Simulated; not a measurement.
# Pb2Pd2O4, a composed functional: a self-consistent calculation at fixed positions

Program: an electronic-structure code (development build), plane waves with its own PAW datasets. The cell is a slab in vacuum. It was generated, and needn't be a real material.

## Input

Lengths are in Å, energies in eV and positions fractional. Keys for the starting density, mixing and convergence are left out.

```yaml
crystal:
  lattice:
    - [6.171214, 0.0, 0.0]
    - [2.64758, 4.7378, 0.0]
    - [0.0, 0.0, 20.21697836]
  atoms:
    - { symbol: Pb, position: [0.715515, 0.388503, 0.53030828] }
    - { symbol: Pb, position: [0.948565, 0.776681, 0.4204387] }
    - { symbol: Pd, position: [0.323085, 0.084165, 0.47222955] }
    - { symbol: Pd, position: [0.10945, 0.688556, 0.57956131] }
    - { symbol: O, position: [0.60924, 0.685781, 0.4445988] }
    - { symbol: O, position: [0.056902, 0.970112, 0.50528822] }
    - { symbol: O, position: [0.060034, 0.474096, 0.50244921] }
    - { symbol: O, position: [0.602522, 0.197247, 0.44439751] }
kpoints:
  mp_grid: { grid: [4, 4, 1], shift: [0.5, 0.0, 0.0] }
magnetization:
  spin_polarized: false
scf:
  occupations: { method: gaussian, width: 0.0527 }
  lower_state_search: "off"
hamiltonian:
  pseudopotentials: { kind: paw }
  xc: { exchange: { b88: 0.6, rpbe: 0.4 }, correlation: pbe }
efield:
  axis: 3
  dipole_correction: true
basis:
  ecutwfc: 420
```

## Result

- Free energy: -40118.8795 eV per cell, -5014.8599 eV per atom (its zero depends on the PAW datasets)
- Energy extrapolated to zero smearing: -40118.8728 eV per cell
- Valence electrons: 88
- k-points at the start of the run: 8
- Spin: not polarised

Electrons near each atom are the smooth valence density's integral over a sphere (radii in Å: Pb 1.40, Pd 1.40, O 0.95). The spheres may overlap, only waves up to 11 Å⁻¹ are summed, and the values aren't ionic charges.

| Atom | Electrons |
|---|---|
| Pb 1 | 11.99 |
| Pb 2 | 12.00 |
| Pd 3 | 17.23 |
| Pd 4 | 17.15 |
| O 5 | 5.52 |
| O 6 | 5.62 |
| O 7 | 5.63 |
| O 8 | 5.52 |

Long-wave Fourier components of the smooth valence density, as the integral over the cell of the density times exp(-iG·r), in electrons:

| h k l | d, Å | Re | Im |
|---|---|---|---|
| 0 0 1 | 20.217 | -81.9 | -2.41 |
| 0 0 2 | 10.108 | 65.4 | 4.59 |
| 0 0 3 | 6.739 | -43.4 | -6.41 |
| 1 0 0 | 5.387 | 14.6 | -6.34 |
| 1 0 1 | 5.205 | -8.12 | 10.7 |
| 1 0 -1 | 5.205 | -16.7 | 1.32 |
| 0 0 4 | 5.054 | 21.3 | 7.83 |
| 1 1 0 | 4.952 | -0.94 | 10.4 |
| 1 1 1 | 4.810 | -0.72 | -0.82 |
| 1 1 -1 | 4.810 | 3.30 | -14.2 |
| 1 0 2 | 4.754 | -0.01 | -13.8 |
| 1 0 -2 | 4.754 | 13.5 | 3.63 |
| 0 1 0 | 4.738 | 0.46 | 9.85 |
| 0 1 1 | 4.613 | -2.67 | -14.0 |

This state isn't known to be the ground state.
